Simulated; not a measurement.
# Cl2Tl3NaO6, a composed functional: a self-consistent calculation at fixed positions

Program: an electronic-structure code (development build), plane waves with its own PAW datasets. The cell is a known structure type with other elements put in, at an estimated volume. It was generated, and needn't be a real material.

## Input

Lengths are in Å, energies in eV and positions fractional. Keys for the starting density, mixing and convergence are left out.

```yaml
crystal:
  lattice:
    - [2.878161, 4.985118, 0.0]
    - [-2.878161, 4.985118, 0.0]
    - [0.0, 0.0, 7.258016]
  atoms:
    - { symbol: Cl, position: [0.3333, 0.3334, 0.1975] }
    - { symbol: Cl, position: [0.6667, 0.6666, 0.8025] }
    - { symbol: Tl, position: [0.3333, 0.3334, 0.6131] }
    - { symbol: Tl, position: [0.6667, 0.6666, 0.3869] }
    - { symbol: Na, position: [0.0, 0.0, 0.5] }
    - { symbol: O, position: [0.1956, 0.1956, 0.2863] }
    - { symbol: O, position: [0.6088, 0.1956, 0.2863] }
    - { symbol: O, position: [0.1956, 0.6088, 0.2863] }
    - { symbol: O, position: [0.3912, 0.8044, 0.7137] }
    - { symbol: O, position: [0.8044, 0.8044, 0.7137] }
    - { symbol: O, position: [0.8044, 0.3912, 0.7137] }
    - { symbol: Tl, position: [0.0, 0.0, 0.0] }
kpoints:
  mp_grid: { grid: [4, 4, 3], shift: [0.0, 0.0, 0.0] }
magnetization:
  spin_polarized: false
scf:
  occupations: { method: fermi_dirac, width: 0.0105 }
  lower_state_search: "off"
hamiltonian:
  pseudopotentials: { kind: paw }
  xc:
    exchange: { pbe: { weight: 1.0, kappa: 0.662, mu: 0.128 } }
    correlation: { pbe: { weight: 1.0, beta: 0.0311 } }
basis:
  ecutwfc: 420
```

## Result

- Free energy: -40914.9027 eV per cell, -3409.5752 eV per atom (its zero depends on the PAW datasets)
- Energy extrapolated to zero smearing: -40914.9010 eV per cell
- Valence electrons: 98
- k-points at the start of the run: 17
- Spin: not polarised

Electrons near each atom are the smooth valence density's integral over a sphere (radii in Å: Cl 1.28, Tl 1.40, Na 1.40, O 0.95). The spheres may overlap, only waves up to 11 Å⁻¹ are summed, and the values aren't ionic charges.

| Atom | Electrons |
|---|---|
| Cl 1 | 8.73 |
| Cl 2 | 8.73 |
| Tl 3 | 11.23 |
| Tl 4 | 11.23 |
| Na 5 | 8.31 |
| O 6 | 5.84 |
| O 7 | 5.84 |
| O 8 | 5.84 |
| O 9 | 5.84 |
| O 10 | 5.84 |
| O 11 | 5.84 |
| Tl 12 | 11.18 |

Long-wave Fourier components of the smooth valence density, as its integral over the cell times exp(-iG·r), in electrons:

| h k l | d, Å | Re | Im |
|---|---|---|---|
| 0 0 1 | 7.258 | -18.0 | 0.00 |
| 0 1 0 | 4.985 | 1.54 | 0.00 |
| 1 1 0 | 4.985 | 1.56 | 0.00 |
| 1 0 0 | 4.985 | 1.56 | 0.00 |
| 0 1 1 | 4.109 | -2.28 | 0.00 |
| 0 1 -1 | 4.109 | 16.7 | 0.00 |
| 1 1 1 | 4.109 | 16.7 | 0.00 |
| 1 1 -1 | 4.109 | -2.29 | 0.00 |
| 1 0 1 | 4.109 | -2.29 | 0.00 |
| 1 0 -1 | 4.109 | 16.7 | 0.00 |
| 0 0 2 | 3.629 | -14.7 | 0.00 |
| 0 1 2 | 2.934 | 5.33 | 0.00 |
| 0 1 -2 | 2.934 | 25.6 | 0.00 |
| 1 0 2 | 2.934 | 5.32 | 0.00 |

This state isn't known to be the ground state.
